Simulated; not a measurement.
# Sb4S4Ru4, r2SCAN with spin-orbit coupling: a self-consistent calculation at fixed positions

Program: an electronic-structure code (development build), plane waves with its own PAW datasets. The cell is a known structure type with other elements put in, at an estimated volume. It was generated, and needn't be a real material.

## Input

Lengths are in Å, energies in eV and positions fractional. Keys for the starting density, mixing and convergence are left out.

```yaml
crystal:
  lattice:
    - [5.949912, 0.0, 0.0]
    - [0.0, 5.949912, 0.0]
    - [0.0, 0.0, 5.949912]
  atoms:
    - { symbol: Sb, position: [0.385, 0.385, 0.385] }
    - { symbol: Sb, position: [0.115, 0.615, 0.885] }
    - { symbol: Sb, position: [0.885, 0.115, 0.615] }
    - { symbol: Sb, position: [0.615, 0.885, 0.115] }
    - { symbol: S, position: [0.615, 0.615, 0.615] }
    - { symbol: S, position: [0.885, 0.385, 0.115] }
    - { symbol: S, position: [0.115, 0.885, 0.385] }
    - { symbol: S, position: [0.385, 0.115, 0.885] }
    - { symbol: Ru, position: [0.0, 0.0, 0.0] }
    - { symbol: Ru, position: [0.5, 0.0, 0.5] }
    - { symbol: Ru, position: [0.5, 0.5, 0.0] }
    - { symbol: Ru, position: [0.0, 0.5, 0.5] }
kpoints:
  mp_grid: { grid: [3, 3, 3], shift: [0.5, 0.5, 0.5] }
magnetization:
  noncollinear: true
  spin_orbit: true
scf:
  occupations: { method: fermi_dirac }
hamiltonian:
  pseudopotentials: { kind: paw_fr }
  xc: r2scan
basis:
  ecutwfc: 500
```

## Result

- Free energy: -53113.7592 eV per cell, -4426.1466 eV per atom (its zero depends on the PAW datasets)
- Energy extrapolated to zero smearing: -53113.5708 eV per cell
- Valence electrons: 148
- k-points at the start of the run: 4
- Spin: spinor wavefunctions, with every site's spin moment under 0.01 μB

Electrons near each atom are the smooth valence density's integral over a sphere (radii in Å: Sb 1.40, S 1.32, Ru 1.40). The spheres may overlap, only waves up to 11 Å⁻¹ are summed, and the values aren't ionic charges.

| Atom | Electrons |
|---|---|
| Sb 1 | 13.50 |
| Sb 2 | 13.50 |
| Sb 3 | 13.50 |
| Sb 4 | 13.50 |
| S 5 | 5.52 |
| S 6 | 5.52 |
| S 7 | 5.52 |
| S 8 | 5.52 |
| Ru 9 | 15.52 |
| Ru 10 | 15.52 |
| Ru 11 | 15.52 |
| Ru 12 | 15.52 |

Long-wave Fourier components of the smooth valence density, as the integral over the cell of the density times exp(-iG·r), in electrons:

| h k l | d, Å | Re | Im |
|---|---|---|---|
| 0 1 1 | 4.207 | 0.00 | 14.4 |
| 0 1 -1 | 4.207 | 0.00 | 14.4 |
| 1 0 1 | 4.207 | 0.00 | 14.4 |
| 1 0 -1 | 4.207 | 0.00 | -14.4 |
| 1 1 0 | 4.207 | 0.00 | 14.4 |
| 1 -1 0 | 4.207 | 0.00 | 14.4 |
| 1 1 1 | 3.435 | 21.5 | 7.65 |
| 1 1 -1 | 3.435 | 21.5 | -7.65 |
| 1 -1 1 | 3.435 | 21.5 | -7.65 |
| 1 -1 -1 | 3.435 | 21.5 | 7.65 |
| 0 0 2 | 2.975 | 44.3 | 0.00 |
| 0 2 0 | 2.975 | 44.3 | 0.00 |
| 2 0 0 | 2.975 | 44.3 | 0.00 |
| 0 1 2 | 2.661 | 0.00 | -17.3 |

This state isn't known to be the ground state.
